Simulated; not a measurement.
# RbFeO2, a composed functional: a self-consistent calculation at fixed positions

Program: an electronic-structure code (development build), plane waves with its own PAW datasets. The cell is a known structure type with other elements put in, then strained and with its atoms displaced. It was generated, and needn't be a real material.

## Input

Lengths are in Å, energies in eV and positions fractional. Keys for the starting density, mixing and convergence are left out.

```yaml
crystal:
  lattice:
    - [4.25222, -0.144936, 0.007614]
    - [-0.144936, 4.232434, 0.019065]
    - [0.006629, 0.016599, 3.867554]
  atoms:
    - { symbol: Rb, position: [0.509753, 0.492609, 0.496181] }
    - { symbol: Fe, position: [0.999954, 0.002988, 0.996587] }
    - { symbol: O, position: [0.505549, 0.993325, 0.984289] }
    - { symbol: O, position: [0.997709, 0.503387, 0.997363] }
kpoints:
  mp_grid: { grid: [4, 4, 5], shift: [0.5, 0.0, 0.5] }
magnetization:
  spin_polarized: false
scf:
  occupations: { method: fermi_dirac }
  lower_state_search: "off"
hamiltonian:
  pseudopotentials: { kind: paw }
  xc:
    exchange: { pbe: { weight: 1.0, kappa: 0.727, mu: 0.2596 } }
    correlation: pbesol
basis:
  ecutwfc: 420
```

## Result

- Free energy: -8932.8910 eV per cell, -2233.2227 eV per atom (its zero depends on the PAW datasets)
- Energy extrapolated to zero smearing: -8932.7647 eV per cell
- Valence electrons: 37
- k-points at the start of the run: 40
- Spin: not polarised

Electrons near each atom are the smooth valence density's integral over a sphere (radii in Å: Rb 1.40, Fe 1.40, O 0.95). The spheres may overlap, only waves up to 11 Å⁻¹ are summed, and the values aren't ionic charges.

| Atom | Electrons |
|---|---|
| Rb 1 | 7.53 |
| Fe 2 | 15.19 |
| O 3 | 5.46 |
| O 4 | 5.47 |

Long-wave Fourier components of the smooth valence density, as its integral over the cell times exp(-iG·r), in electrons:

| h k l | d, Å | Re | Im |
|---|---|---|---|
| 1 0 0 | 4.245 | 7.17 | 0.63 |
| 0 1 0 | 4.225 | 7.15 | -0.19 |
| 0 0 1 | 3.867 | 17.4 | 0.73 |
| 1 -1 0 | 3.102 | 6.76 | -0.05 |
| 1 1 0 | 2.897 | 6.40 | -0.26 |
| 0 1 1 | 2.866 | 14.8 | 0.93 |
| 1 0 1 | 2.864 | 14.9 | -0.04 |
| 1 0 -1 | 2.853 | 14.9 | 0.00 |
| 0 1 -1 | 2.840 | 14.8 | -0.44 |
| 1 -1 -1 | 2.424 | -0.45 | 0.95 |
| 1 -1 1 | 2.416 | -0.50 | 0.38 |
| 1 1 1 | 2.329 | -0.25 | -0.41 |
| 1 1 -1 | 2.309 | -0.21 | 0.13 |
| 2 0 0 | 2.122 | 17.5 | -0.39 |

This state isn't known to be the ground state.
